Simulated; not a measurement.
# La2Cu, r2SCAN with spin-orbit coupling: a self-consistent calculation at fixed positions

Program: an electronic-structure code (development build), plane waves with its own PAW datasets. The cell is a known structure type with other elements put in, then strained and with its atoms displaced. It was generated, and needn't be a real material.

## Input

Lengths are in Å, energies in eV and positions fractional. Keys for the starting density, mixing and convergence are left out.

```yaml
crystal:
  lattice:
    - [-0.040239, 3.465812, 3.430617]
    - [3.398462, -0.007533, 3.397911]
    - [3.36916, 3.403803, 0.021769]
  atoms:
    - { symbol: La, position: [0.234445, 0.262979, 0.259292] }
    - { symbol: La, position: [0.74804, 0.755264, 0.754987] }
    - { symbol: Cu, position: [0.007342, 0.988969, 0.00746] }
kpoints:
  mp_grid: { grid: [5, 5, 5], shift: [0.0, 0.5, 0.0] }
magnetization:
  noncollinear: true
  spin_orbit: true
scf:
  occupations: { method: gaussian, width: 0.2361 }
hamiltonian:
  pseudopotentials: { kind: paw_fr }
  xc: r2scan
basis:
  ecutwfc: 500
```

## Result

- Free energy: -19130.4740 eV per cell, -6376.8247 eV per atom (its zero depends on the PAW datasets)
- Energy extrapolated to zero smearing: -19130.4095 eV per cell
- Valence electrons: 41
- k-points at the start of the run: 63
- Spin: spinor wavefunctions, with every site's spin moment under 0.01 μB

Electrons near each atom are the smooth valence density's integral over a sphere (radii in Å: La 1.40, Cu 1.40). The spheres may overlap, only waves up to 11 Å⁻¹ are summed, and the values aren't ionic charges.

| Atom | Electrons |
|---|---|
| La 1 | 8.33 |
| La 2 | 8.32 |
| Cu 3 | 18.78 |

Long-wave Fourier components of the smooth valence density, as its integral over the cell times exp(-iG·r), in electrons:

| h k l | d, Å | Re | Im |
|---|---|---|---|
| 1 0 0 | 3.995 | 16.7 | -0.74 |
| 0 1 0 | 3.945 | 15.9 | 1.16 |
| 1 1 1 | 3.933 | 16.1 | -0.38 |
| 0 0 1 | 3.900 | 15.9 | -0.75 |
| 1 0 1 | 3.438 | 5.66 | -1.54 |
| 0 1 1 | 3.403 | 5.86 | 1.33 |
| 1 1 0 | 3.403 | 5.81 | 0.38 |
| 1 -1 0 | 2.443 | 18.1 | -0.92 |
| 2 1 1 | 2.438 | 18.2 | -0.87 |
| 1 0 -1 | 2.410 | 17.9 | 0.51 |
| 1 2 1 | 2.403 | 17.8 | 0.07 |
| 0 1 -1 | 2.400 | 17.8 | 1.43 |
| 1 1 2 | 2.394 | 17.8 | -1.36 |
| 2 0 1 | 2.091 | 11.3 | -1.64 |

This state isn't known to be the ground state.
